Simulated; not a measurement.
# Ca2CrF3, a composed functional: a self-consistent calculation at fixed positions

Program: an electronic-structure code (development build), plane waves with its own PAW datasets. The cell is a known structure type with other elements put in, at an estimated volume. It was generated, and needn't be a real material.

## Input

Lengths are in Å, energies in eV and positions fractional. Keys for the starting density, mixing and convergence are left out.

```yaml
crystal:
  lattice:
    - [0.0, 0.0, 3.38971318]
    - [0.0, -3.93056886, 0.0]
    - [6.36494286, 1.96528493, -1.69485659]
  atoms:
    - { symbol: Ca, position: [0.65, 0.15, 0.3] }
    - { symbol: Ca, position: [0.35, 0.85, 0.7] }
    - { symbol: Cr, position: [0.0, 0.5, 0.0], spin: 3.0 }
    - { symbol: F, position: [0.84, 0.34, 0.68] }
    - { symbol: F, position: [0.16, 0.66, 0.32] }
    - { symbol: F, position: [0.0, 0.0, 0.0] }
kpoints:
  mp_grid: { grid: [6, 5, 3], shift: [0, 0, 0] }
magnetization:
  spin_polarized: true
scf:
  occupations: { method: fermi_dirac }
hamiltonian:
  pseudopotentials: { kind: paw }
  xc: { preset: r2scan0, exx: 0.306 }
basis:
  ecutwfc: 500
```

## Result

- Free energy: -9455.2911 eV per cell, -1575.8819 eV per atom (its zero depends on the PAW datasets)
- Energy extrapolated to zero smearing: -9455.2882 eV per cell
- Valence electrons: 55
- k-points at the start of the run: 46
- Spin: collinear
- Total spin moment of the cell: about 3.0 μB

Electrons near each atom are the smooth valence density's integral over a sphere (radii in Å: Ca 1.40, Cr 1.40, F 0.96). The spheres may overlap, only waves up to 11 Å⁻¹ are summed, and the values aren't ionic charges. The spin moments are the program's own, from other spheres that don't overlap.

| Atom | Electrons | Spin moment, μB |
|---|---|---|
| Ca 1 | 8.48 | -0.12 |
| Ca 2 | 8.48 | -0.12 |
| Cr 3 | 13.64 | 3.10 |
| F 4 | 6.80 | 0.00 |
| F 5 | 6.80 | 0.00 |
| F 6 | 6.86 | 0.03 |

Long-wave Fourier components of the smooth valence density, as its integral over the cell times exp(-iG·r), in electrons:

| h k l | d, Å | Re | Im |
|---|---|---|---|
| 0 0 1 | 6.365 | 8.48 | 0.00 |
| 0 1 0 | 3.756 | -3.60 | 0.00 |
| 0 1 -1 | 3.756 | -3.60 | 0.00 |
| 1 0 0 | 3.276 | 14.4 | 0.00 |
| 1 0 -1 | 3.276 | 14.4 | 0.00 |
| 0 0 2 | 3.183 | -1.17 | 0.00 |
| 0 1 1 | 2.884 | -3.70 | 0.00 |
| 0 1 -2 | 2.884 | -3.70 | 0.00 |
| 1 0 1 | 2.648 | 12.9 | 0.00 |
| 1 0 -2 | 2.648 | 12.9 | 0.00 |
| 1 1 -1 | 2.567 | -23.0 | 0.00 |
| 1 -1 0 | 2.567 | -23.0 | 0.00 |
| 1 1 0 | 2.381 | 3.68 | 0.00 |
| 1 1 -2 | 2.381 | 3.68 | 0.00 |

This state isn't known to be the ground state. A hybrid can settle in a wrong state on a partly filled d or f shell, so these values are doubtful.
